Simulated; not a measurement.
# IrRh2Se4, r2SCAN: a self-consistent calculation at fixed positions

Program: an electronic-structure code (development build), plane waves with its own PAW datasets. The cell is a known structure type with other elements put in, then strained and with its atoms displaced. It was generated, and needn't be a real material.

## Input

Lengths are in Å, energies in eV and positions fractional. Keys for the starting density, mixing and convergence are left out.

```yaml
crystal:
  lattice:
    - [0.013128, 3.638899, 0.020917]
    - [6.376598, 0.0226, 0.001919]
    - [-2.968282, 1.777856, -5.479017]
  atoms:
    - { symbol: Ir, position: [0.964422, 0.995581, 0.981365] }
    - { symbol: Rh, position: [0.267227, 0.713686, 0.483681] }
    - { symbol: Rh, position: [0.768771, 0.273454, 0.514397] }
    - { symbol: Se, position: [0.386455, 0.965038, 0.268193] }
    - { symbol: Se, position: [0.582223, 0.016827, 0.740932] }
    - { symbol: Se, position: [0.843427, 0.467029, 0.242622] }
    - { symbol: Se, position: [0.127896, 0.544079, 0.773756] }
kpoints:
  mp_grid: { grid: [5, 3, 4], shift: [0.0, 0.0, 0.0] }
magnetization:
  spin_polarized: false
scf:
  occupations: { method: methfessel_paxton, width: 0.2728 }
  lower_state_search: "off"
hamiltonian:
  pseudopotentials: { kind: paw }
  xc: r2scan
basis:
  ecutwfc: 500
```

## Result

- Free energy: -46693.6024 eV per cell, -6670.5146 eV per atom (its zero depends on the PAW datasets)
- Energy extrapolated to zero smearing: -46693.5985 eV per cell
- Valence electrons: 115
- k-points at the start of the run: 31
- Spin: not polarised

Electrons near each atom are the smooth valence density's integral over a sphere (radii in Å: Ir 1.40, Rh 1.40, Se 1.40). The spheres may overlap, only waves up to 11 Å⁻¹ are summed, and the values aren't ionic charges.

| Atom | Electrons |
|---|---|
| Ir 1 | 16.18 |
| Rh 2 | 16.57 |
| Rh 3 | 16.36 |
| Se 4 | 15.20 |
| Se 5 | 15.39 |
| Se 6 | 15.24 |
| Se 7 | 15.16 |

Long-wave Fourier components of the smooth valence density, as its integral over the cell times exp(-iG·r), in electrons:

| h k l | d, Å | Re | Im |
|---|---|---|---|
| 0 1 0 | 5.605 | 9.26 | 2.70 |
| 0 0 1 | 5.488 | -14.6 | 1.42 |
| 0 1 -1 | 5.420 | 14.0 | -1.67 |
| 1 0 0 | 3.466 | 6.60 | 1.91 |
| 1 0 1 | 3.442 | 16.0 | 3.96 |
| 0 1 1 | 3.227 | 11.1 | 2.55 |
| 0 2 -1 | 3.186 | 14.7 | -0.15 |
| 1 1 0 | 3.170 | 6.82 | -2.02 |
| 1 -1 1 | 3.150 | 8.66 | -1.26 |
| 0 1 -2 | 3.121 | 11.5 | -3.05 |
| 0 2 0 | 2.803 | 28.4 | -0.06 |
| 1 -1 0 | 2.766 | -45.1 | 2.03 |
| 1 1 1 | 2.756 | -42.7 | 2.89 |
| 0 0 2 | 2.744 | -11.6 | 5.64 |

This state isn't known to be the ground state.
